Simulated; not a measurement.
# Os2Pd4, RPBE: a self-consistent calculation at fixed positions

Program: an electronic-structure code (development build), plane waves with its own PAW datasets. The cell is a known structure type with other elements put in, at an estimated volume. It was generated, and needn't be a real material.

## Input

Lengths are in Å, energies in eV and positions fractional. Keys for the starting density, mixing and convergence are left out.

```yaml
crystal:
  lattice:
    - [5.10234057, 0.0, 0.0]
    - [0.0, 5.75365554, 0.0]
    - [0.0, 0.0, 2.75339529]
  atoms:
    - { symbol: Os, position: [0.0, 0.0, 0.0], spin: 2, spin_axis: [-0.773, 0.37805, -0.50946] }
    - { symbol: Os, position: [0.5, 0.5, 0.5], spin: 2, spin_axis: [-0.22815, -0.46594, 0.8549] }
    - { symbol: Pd, position: [0.18045, 0.35889, 0.0], spin: 1, spin_axis: [-0.03876, -0.08011, -0.99603] }
    - { symbol: Pd, position: [0.81955, 0.64111, 0.0], spin: 1, spin_axis: [0.37076, 0.21492, -0.90352] }
    - { symbol: Pd, position: [0.68045, 0.14111, 0.5], spin: 1, spin_axis: [-0.03968, -0.99755, 0.05754] }
    - { symbol: Pd, position: [0.31955, 0.85889, 0.5], spin: 1, spin_axis: [-0.14358, 0.08225, -0.98621] }
kpoints:
  mp_grid: { grid: [4, 3, 6], shift: [0.0, 0.5, 0.5] }
magnetization:
  noncollinear: true
  spin_orbit: false
scf:
  occupations: { method: fermi_dirac }
hamiltonian:
  pseudopotentials: { kind: paw }
  xc: rpbe
basis:
  ecutwfc: 420
```

## Result

- Free energy: -50704.4422 eV per cell, -8450.7404 eV per atom (its zero depends on the PAW datasets)
- Energy extrapolated to zero smearing: -50704.3473 eV per cell
- Valence electrons: 104
- k-points at the start of the run: 36
- Spin: spinor wavefunctions, with every site's spin moment under 0.01 μB

Electrons near each atom are the smooth valence density's integral over a sphere (radii in Å: Os 1.40, Pd 1.40). The spheres may overlap, only waves up to 11 Å⁻¹ are summed, and the values aren't ionic charges.

| Atom | Electrons |
|---|---|
| Os 1 | 16.10 |
| Os 2 | 16.10 |
| Pd 3 | 18.20 |
| Pd 4 | 18.20 |
| Pd 5 | 18.20 |
| Pd 6 | 18.20 |

Long-wave Fourier components of the smooth valence density, as its integral over the cell times exp(-iG·r), in electrons:

| h k l | d, Å | Re | Im |
|---|---|---|---|
| 1 1 0 | 3.817 | 7.73 | 0.00 |
| 1 -1 0 | 3.817 | 7.73 | 0.00 |
| 0 2 0 | 2.877 | 8.39 | 0.00 |
| 2 0 0 | 2.551 | -10.8 | 0.00 |
| 1 2 0 | 2.506 | 35.0 | 0.00 |
| 1 -2 0 | 2.506 | -35.0 | 0.00 |
| 0 1 1 | 2.484 | -10.1 | 0.00 |
| 0 1 -1 | 2.484 | -10.1 | 0.00 |
| 1 0 1 | 2.423 | 30.0 | 0.00 |
| 1 0 -1 | 2.423 | 30.0 | 0.00 |
| 2 1 0 | 2.332 | -21.5 | 0.00 |
| 2 -1 0 | 2.332 | 21.5 | 0.00 |
| 1 1 1 | 2.233 | -24.2 | 0.00 |
| 1 1 -1 | 2.233 | -24.2 | 0.00 |

This state isn't known to be the ground state.
